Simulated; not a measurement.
# N2Ti2I2, a composed functional: a self-consistent calculation at fixed positions

Program: an electronic-structure code (development build), plane waves with its own PAW datasets. The cell matches entry 1537488 of the Crystallography Open Database, at 1.018 times its volume per atom.

## Input

Lengths are in Å, energies in eV and positions fractional. Keys for the starting density, mixing and convergence are left out.

```yaml
crystal:
  lattice:
    - [3.96497717, 0.0, 0.0]
    - [0.0, 3.53638538, 0.0]
    - [0.0, 0.0, 9.00948251]
  atoms:
    - { symbol: "N", position: [0.0, 0.0, 0.97] }
    - { symbol: "N", position: [0.5, 0.5, 0.03] }
    - { symbol: Ti, position: [0.0, 0.5, 0.08] }
    - { symbol: Ti, position: [0.5, 0.0, 0.92] }
    - { symbol: I, position: [0.0, 0.0, 0.315] }
    - { symbol: I, position: [0.5, 0.5, 0.685] }
kpoints:
  mp_grid: { grid: [5, 5, 2], shift: [0.5, 0.5, 0.5] }
magnetization:
  spin_polarized: false
scf:
  occupations: { method: fermi_dirac }
  lower_state_search: "off"
hamiltonian:
  pseudopotentials: { kind: paw }
  xc:
    exchange: { pbe: { weight: 1.0, kappa: 1.137, mu: 0.2019 } }
    correlation: pbesol
basis:
  ecutwfc: 420
```

## Result

- Free energy: -20800.1643 eV per cell, -3466.6940 eV per atom (its zero depends on the PAW datasets)
- Energy extrapolated to zero smearing: -20800.1638 eV per cell
- Valence electrons: 68
- k-points at the start of the run: 9
- Spin: not polarised

Electrons near each atom are the smooth valence density's integral over a sphere (radii in Å: N 1.02, Ti 1.40, I 1.40). The spheres may overlap, only waves up to 11 Å⁻¹ are summed, and the values aren't ionic charges.

| Atom | Electrons |
|---|---|
| N 1 | 4.97 |
| N 2 | 4.97 |
| Ti 3 | 11.46 |
| Ti 4 | 11.46 |
| I 5 | 15.17 |
| I 6 | 15.17 |

Long-wave Fourier components of the smooth valence density, as its integral over the cell times exp(-iG·r), in electrons:

| h k l | d, Å | Re | Im |
|---|---|---|---|
| 0 0 1 | 9.009 | 16.4 | 0.00 |
| 0 0 2 | 4.505 | -0.28 | 0.00 |
| 1 0 1 | 3.629 | 0.00 | -27.9 |
| 1 0 -1 | 3.629 | 0.00 | 27.9 |
| 0 1 1 | 3.292 | 0.00 | -11.3 |
| 0 1 -1 | 3.292 | 0.00 | 11.3 |
| 0 0 3 | 3.003 | 25.9 | 0.00 |
| 1 0 2 | 2.976 | 0.00 | 4.97 |
| 1 0 -2 | 2.976 | 0.00 | -4.97 |
| 0 1 2 | 2.782 | 0.00 | 27.6 |
| 0 1 -2 | 2.782 | 0.00 | -27.6 |
| 1 1 0 | 2.639 | 11.2 | 0.00 |
| 1 -1 0 | 2.639 | 11.2 | 0.00 |
| 1 1 1 | 2.533 | -11.9 | 0.00 |

This state isn't known to be the ground state.
